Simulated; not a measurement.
# Ca2Ti2O6, r2SCAN +U: a self-consistent calculation at fixed positions

Program: an electronic-structure code (development build), plane waves with its own PAW datasets. The cell matches entry 1011210 of the Crystallography Open Database, at 0.975 times its volume per atom.

## Input

Lengths are in Å, energies in eV and positions fractional. Keys for the starting density, mixing and convergence are left out.

```yaml
crystal:
  lattice:
    - [2.62823331, 2.65995849, 0.0]
    - [5.25646662, -5.31991699, 0.0]
    - [0.0, 0.0, -3.74456326]
  atoms:
    - { symbol: Ca, position: [0.5, 0.25, 0.0] }
    - { symbol: Ca, position: [0.5, 0.75, 0.0] }
    - { symbol: Ti, position: [0.0, 0.0, 0.5] }
    - { symbol: Ti, position: [0.0, 0.5, 0.5] }
    - { symbol: O, position: [0.0, 0.0, 0.0] }
    - { symbol: O, position: [0.0, 0.5, 0.0] }
    - { symbol: O, position: [0.5, 0.0, 0.5] }
    - { symbol: O, position: [0.5, 0.5, 0.5] }
    - { symbol: O, position: [0.0, 0.25, 0.5] }
    - { symbol: O, position: [0.0, 0.75, 0.5] }
kpoints:
  mp_grid: { grid: [5, 3, 5], shift: [0.5, 0.5, 0.0] }
magnetization:
  spin_polarized: false
scf:
  occupations: { method: fermi_dirac }
hamiltonian:
  pseudopotentials: { kind: paw }
  xc: r2scan
  hubbard:
    projectors: atomic
    sites:
      - { species: Ti, l: d, u_eff: 6.29 }
      - { species: O, l: p, u_eff: 4.64 }
basis:
  ecutwfc: 500
```

## Result

- Free energy: -12062.5162 eV per cell, -1206.2516 eV per atom (its zero depends on the PAW datasets)
- Energy extrapolated to zero smearing: -12062.5162 eV per cell
- Valence electrons: 80
- k-points at the start of the run: 24
- Spin: not polarised

Electrons near each atom are the smooth valence density's integral over a sphere (radii in Å: Ca 1.40, Ti 1.40, O 0.95). The spheres may overlap, only waves up to 11 Å⁻¹ are summed, and the values aren't ionic charges.

| Atom | Electrons |
|---|---|
| Ca 1 | 8.38 |
| Ca 2 | 8.38 |
| Ti 3 | 12.75 |
| Ti 4 | 12.75 |
| O 5 | 5.93 |
| O 6 | 5.93 |
| O 7 | 5.93 |
| O 8 | 5.93 |
| O 9 | 5.93 |
| O 10 | 5.93 |

Eigenvalues of the Hubbard occupation matrices (for one spin):

- Ti 3 3d: 0.25 0.26 0.26 0.53 0.53
- Ti 4 3d: 0.25 0.26 0.26 0.53 0.53
- O 5 2p: 0.94 0.95 0.95
- O 6 2p: 0.94 0.95 0.95
- O 7 2p: 0.94 0.95 0.95
- O 8 2p: 0.94 0.95 0.95
- O 9 2p: 0.94 0.95 0.95
- O 10 2p: 0.94 0.95 0.95

Long-wave Fourier components of the smooth valence density, as the integral over the cell of the density times exp(-iG·r), in electrons:

| h k l | d, Å | Re | Im |
|---|---|---|---|
| 0 0 1 | 3.745 | -13.5 | 0.00 |
| 0 2 0 | 3.739 | 13.5 | 0.00 |
| 1 0 0 | 3.739 | 13.5 | 0.00 |
| 1 -2 0 | 2.660 | 14.3 | 0.00 |
| 0 2 1 | 2.646 | -14.2 | 0.00 |
| 0 2 -1 | 2.646 | -14.2 | 0.00 |
| 1 0 1 | 2.646 | -14.2 | 0.00 |
| 1 0 -1 | 2.646 | -14.2 | 0.00 |
| 1 2 0 | 2.628 | 14.1 | 0.00 |
| 1 -2 1 | 2.168 | 18.4 | 0.00 |
| 1 -2 -1 | 2.168 | 18.4 | 0.00 |
| 1 2 1 | 2.151 | 18.2 | 0.00 |
| 1 2 -1 | 2.151 | 18.2 | 0.00 |
| 0 0 2 | 1.872 | 32.1 | 0.00 |

This state isn't known to be the ground state.
